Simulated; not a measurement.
# CF2H2, HSE06: a self-consistent calculation at fixed positions

Program: an electronic-structure code (development build), plane waves with its own PAW datasets. The system is an isolated atom, molecule or cluster in a periodic box.

## Input

Lengths are in Å, energies in eV and positions fractional. Keys for the starting density, mixing and convergence are left out.

```yaml
crystal:
  lattice:
    - [10.937084, 0.0, 0.0]
    - [0.0, 11.212618, 0.0]
    - [0.0, 0.0, 11.326674]
  atoms:
    - { symbol: C, position: [0.512762875, 0.49608339, 0.477513025] }
    - { symbol: F, position: [0.493367399, 0.534351346, 0.586697429] }
    - { symbol: H, position: [0.567077734, 0.417506754, 0.479135435] }
    - { symbol: F, position: [0.571975152, 0.582493246, 0.413302571] }
    - { symbol: H, position: [0.428024848, 0.475344727, 0.4352534] }
kpoints:
  mp_grid: { grid: [1, 1, 1], shift: [0, 0, 0] }
magnetization:
  spin_polarized: false
scf:
  occupations: { method: fermi_dirac }
hamiltonian:
  pseudopotentials: { kind: paw }
  xc: hse06
basis:
  ecutwfc: 420
```

## Result

- Free energy: -1898.3754 eV per cell, -379.6751 eV per atom (its zero depends on the PAW datasets)
- Valence electrons: 20
- k-points at the start of the run: 1
- Spin: not polarised

Electrons near each atom are the smooth valence density's integral over a sphere (radii in Å: C 1.06, F 0.96, H 0.66). The spheres may overlap, only waves up to 11 Å⁻¹ are summed, and the values aren't ionic charges.

| Atom | Electrons |
|---|---|
| C 1 | 5.34 |
| F 2 | 6.90 |
| H 3 | 0.94 |
| F 4 | 6.85 |
| H 5 | 0.93 |

Long-wave Fourier components of the smooth valence density, as its integral over the cell times exp(-iG·r), in electrons:

| h k l | d, Å | Re | Im |
|---|---|---|---|
| 0 0 1 | 11.327 | -17.3 | -1.00 |
| 0 1 0 | 11.213 | -18.3 | 4.32 |
| 1 0 0 | 10.937 | -18.6 | 3.05 |
| 0 1 1 | 7.968 | 16.7 | -2.98 |
| 0 1 -1 | 7.968 | 14.9 | -4.10 |
| 1 0 1 | 7.868 | 17.8 | -2.04 |
| 1 0 -1 | 7.868 | 14.4 | -3.17 |
| 1 1 0 | 7.829 | 15.7 | -6.47 |
| 1 -1 0 | 7.829 | 18.3 | 1.38 |
| 1 1 1 | 6.440 | -15.8 | 6.00 |
| 1 1 -1 | 6.440 | -11.6 | 4.79 |
| 1 -1 1 | 6.440 | -16.5 | -2.02 |
| 1 -1 -1 | 6.440 | -15.1 | -0.06 |
| 0 0 2 | 5.663 | 10.5 | 1.74 |

This state isn't known to be the ground state.
